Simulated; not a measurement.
# Yb2Fe4, PBE: a self-consistent calculation at fixed positions

Program: an electronic-structure code (development build), plane waves with its own PAW datasets. The cell is a known structure type with other elements put in, at an estimated volume. It was generated, and needn't be a real material.

## Input

Lengths are in Å, energies in eV and positions fractional. Keys for the starting density, mixing and convergence are left out.

```yaml
crystal:
  lattice:
    - [3.80554329, 0.0, 0.0]
    - [0.0, 3.80554329, 0.0]
    - [0.0, 0.0, 5.96952027]
  atoms:
    - { symbol: Yb, position: [0.0, 0.5, 0.709], spin: 1.0 }
    - { symbol: Yb, position: [0.5, 0.0, 0.291], spin: -1.0 }
    - { symbol: Fe, position: [0.0, 0.0, 0.0], spin: 4.0 }
    - { symbol: Fe, position: [0.5, 0.5, 0.0], spin: -4.0 }
    - { symbol: Fe, position: [0.0, 0.5, 0.303], spin: 4.0 }
    - { symbol: Fe, position: [0.5, 0.0, 0.697], spin: -4.0 }
kpoints:
  mp_grid: { grid: [5, 5, 3], shift: [0.5, 0.5, 0.5] }
magnetization:
  spin_polarized: true
scf:
  occupations: { method: fermi_dirac }
hamiltonian:
  pseudopotentials: { kind: paw }
  xc: pbe
basis:
  ecutwfc: 420
```

## Result

- Free energy: -45507.7552 eV per cell, -7584.6259 eV per atom (its zero depends on the PAW datasets)
- Energy extrapolated to zero smearing: -45507.6070 eV per cell
- Valence electrons: 112
- k-points at the start of the run: 18
- Spin: collinear
- Total spin moment of the cell: about -9.2 μB

Electrons near each atom are the smooth valence density's integral over a sphere (radii in Å: Yb 1.40, Fe 1.40). The spheres may overlap, only waves up to 11 Å⁻¹ are summed, and the values aren't ionic charges. The spin moments are the program's own, from other spheres that don't overlap.

| Atom | Electrons | Spin moment, μB |
|---|---|---|
| Yb 1 | 22.67 | -0.41 |
| Yb 2 | 22.67 | -0.41 |
| Fe 3 | 16.00 | -2.20 |
| Fe 4 | 16.00 | -2.20 |
| Fe 5 | 15.85 | -2.12 |
| Fe 6 | 15.85 | -2.12 |

Long-wave Fourier components of the smooth valence density, as its integral over the cell times exp(-iG·r), in electrons:

| h k l | d, Å | Re | Im |
|---|---|---|---|
| 0 0 1 | 5.970 | 8.72 | 0.00 |
| 0 1 1 | 3.209 | 0.00 | -10.6 |
| 0 1 -1 | 3.209 | 0.00 | 10.6 |
| 1 0 1 | 3.209 | 0.00 | 10.6 |
| 1 0 -1 | 3.209 | 0.00 | -10.6 |
| 0 0 2 | 2.985 | -23.7 | 0.00 |
| 1 1 0 | 2.691 | -30.6 | 0.00 |
| 1 -1 0 | 2.691 | -30.6 | 0.00 |
| 1 1 1 | 2.453 | 33.8 | 0.00 |
| 1 1 -1 | 2.453 | 33.8 | 0.00 |
| 1 -1 1 | 2.453 | 33.8 | 0.00 |
| 1 -1 -1 | 2.453 | 33.8 | 0.00 |
| 0 1 2 | 2.349 | 0.00 | 1.67 |
| 0 1 -2 | 2.349 | 0.00 | -1.67 |

This state isn't known to be the ground state.
